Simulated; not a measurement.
# OPbSr3, a composed functional: a self-consistent calculation at fixed positions

Program: an electronic-structure code (development build), plane waves with its own PAW datasets. The cell is a known structure type with other elements put in, then strained and with its atoms displaced. It was generated, and needn't be a real material.

## Input

Lengths are in Å, energies in eV and positions fractional. Keys for the starting density, mixing and convergence are left out.

```yaml
crystal:
  lattice:
    - [5.130897, -0.003806, -0.008789]
    - [-0.003806, 5.141253, -0.009108]
    - [-0.008789, -0.009108, 5.125548]
  atoms:
    - { symbol: O, position: [0.483461, 0.462637, 0.518673] }
    - { symbol: Pb, position: [0.977155, 0.995545, 0.982009] }
    - { symbol: Sr, position: [0.040657, 0.494975, 0.512127] }
    - { symbol: Sr, position: [0.468099, 0.040179, 0.488583] }
    - { symbol: Sr, position: [0.480365, 0.496333, 0.995651] }
kpoints:
  mp_grid: { grid: [2, 2, 2], shift: [0, 0, 0] }
magnetization:
  spin_polarized: false
scf:
  occupations: { method: fermi_dirac }
hamiltonian:
  pseudopotentials: { kind: paw }
  xc: { exchange: pbesol, correlation: pbesol, exx: { coeff: 0.177 } }
basis:
  ecutwfc: 420
```

## Result

The hybrid ran on the mesh above. Its free energy and density were then corrected to a 4×4×4 mesh, by adding the change that a PBEsol run showed between the two meshes.

- Free energy: -22864.7593 eV per cell, -4572.9519 eV per atom (its zero depends on the PAW datasets)
- Valence electrons: 50
- k-points at the start of the run: 8
- Spin: not polarised

Electrons near each atom are the smooth valence density's integral over a sphere (radii in Å: O 0.95, Pb 1.40, Sr 1.40). The spheres may overlap, only waves up to 11 Å⁻¹ are summed, and the values aren't ionic charges.

| Atom | Electrons |
|---|---|
| O 1 | 5.70 |
| Pb 2 | 12.17 |
| Sr 3 | 8.13 |
| Sr 4 | 8.18 |
| Sr 5 | 8.07 |

Long-wave Fourier components of the smooth valence density, as the integral over the cell of the density times exp(-iG·r), in electrons:

| h k l | d, Å | Re | Im |
|---|---|---|---|
| 0 1 0 | 5.141 | -1.60 | -3.21 |
| 1 0 0 | 5.131 | -1.62 | -3.14 |
| 0 0 1 | 5.125 | -1.54 | 2.17 |
| 0 1 -1 | 3.636 | 8.41 | 3.43 |
| 1 -1 0 | 3.634 | 9.15 | 0.05 |
| 1 0 -1 | 3.632 | 8.46 | 2.60 |
| 1 1 0 | 3.629 | 8.12 | 5.64 |
| 0 1 1 | 3.623 | 8.44 | 2.36 |
| 1 0 1 | 3.620 | 8.40 | 4.72 |
| 1 1 -1 | 2.969 | 16.8 | -2.31 |
| 1 -1 1 | 2.965 | 15.5 | 4.06 |
| 1 -1 -1 | 2.965 | 16.0 | 1.14 |
| 1 1 1 | 2.955 | 15.9 | 0.60 |
| 0 2 0 | 2.571 | 20.6 | 0.81 |

This state isn't known to be the ground state.
